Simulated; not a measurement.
# Au4Ta2P4, PBE: a self-consistent calculation at fixed positions

Program: an electronic-structure code (development build), plane waves with its own PAW datasets. The cell is a known structure type with other elements put in, then strained and with its atoms displaced. It was generated, and needn't be a real material.

## Input

Lengths are in Å, energies in eV and positions fractional. Keys for the starting density, mixing and convergence are left out.

```yaml
crystal:
  lattice:
    - [3.096553, 0.033643, -0.007867]
    - [1.489171, -5.364541, -0.015563]
    - [0.02727, -0.022945, -10.792385]
  atoms:
    - { symbol: Au, position: [0.237445, 0.549703, 0.750655] }
    - { symbol: Au, position: [0.772712, 0.449112, 0.247432] }
    - { symbol: Au, position: [0.008566, 0.999583, 0.99813] }
    - { symbol: Au, position: [0.008537, 0.003253, 0.493272] }
    - { symbol: Ta, position: [0.48028, 0.051731, 0.749856] }
    - { symbol: Ta, position: [0.536281, 0.953242, 0.252189] }
    - { symbol: P, position: [0.198623, 0.597644, 0.957423] }
    - { symbol: P, position: [0.790624, 0.39824, 0.457423] }
    - { symbol: P, position: [0.797876, 0.400133, 0.042654] }
    - { symbol: P, position: [0.21378, 0.573419, 0.543719] }
kpoints:
  mp_grid: { grid: [6, 4, 2], shift: [0.0, 0.0, 0.0] }
magnetization:
  spin_polarized: false
scf:
  occupations: { method: methfessel_paxton, width: 0.0434 }
  lower_state_search: "off"
hamiltonian:
  pseudopotentials: { kind: paw }
  xc: pbe
basis:
  ecutwfc: 420
```

## Result

- Free energy: -75479.7922 eV per cell, -7547.9792 eV per atom (its zero depends on the PAW datasets)
- Energy extrapolated to zero smearing: -75479.7921 eV per cell
- Valence electrons: 122
- k-points at the start of the run: 28
- Spin: not polarised

Electrons near each atom are the smooth valence density's integral over a sphere (radii in Å: Au 1.40, Ta 1.40, P 1.39). The spheres may overlap, only waves up to 11 Å⁻¹ are summed, and the values aren't ionic charges.

| Atom | Electrons |
|---|---|
| Au 1 | 18.24 |
| Au 2 | 18.22 |
| Au 3 | 18.22 |
| Au 4 | 18.16 |
| Ta 5 | 10.85 |
| Ta 6 | 10.86 |
| P 7 | 5.59 |
| P 8 | 5.75 |
| P 9 | 5.62 |
| P 10 | 5.53 |

Long-wave Fourier components of the smooth valence density, as its integral over the cell times exp(-iG·r), in electrons:

| h k l | d, Å | Re | Im |
|---|---|---|---|
| 0 0 1 | 10.792 | 0.22 | -0.53 |
| 0 0 2 | 5.396 | -8.15 | 1.58 |
| 0 1 0 | 5.380 | 9.10 | -1.29 |
| 0 1 1 | 4.824 | -5.85 | 0.01 |
| 0 1 -1 | 4.807 | 5.43 | 1.42 |
| 0 1 2 | 3.818 | 30.7 | 1.89 |
| 0 1 -2 | 3.802 | 31.4 | -2.45 |
| 0 0 3 | 3.597 | -0.34 | -1.22 |
| 0 1 3 | 2.997 | 1.67 | -0.44 |
| 1 0 0 | 2.993 | 15.4 | -0.68 |
| 0 1 -3 | 2.985 | 0.54 | 1.78 |
| 1 1 0 | 2.958 | 17.5 | -0.65 |
| 1 0 1 | 2.887 | 26.4 | -1.04 |
| 1 0 -1 | 2.881 | -25.7 | 1.29 |

This state isn't known to be the ground state.
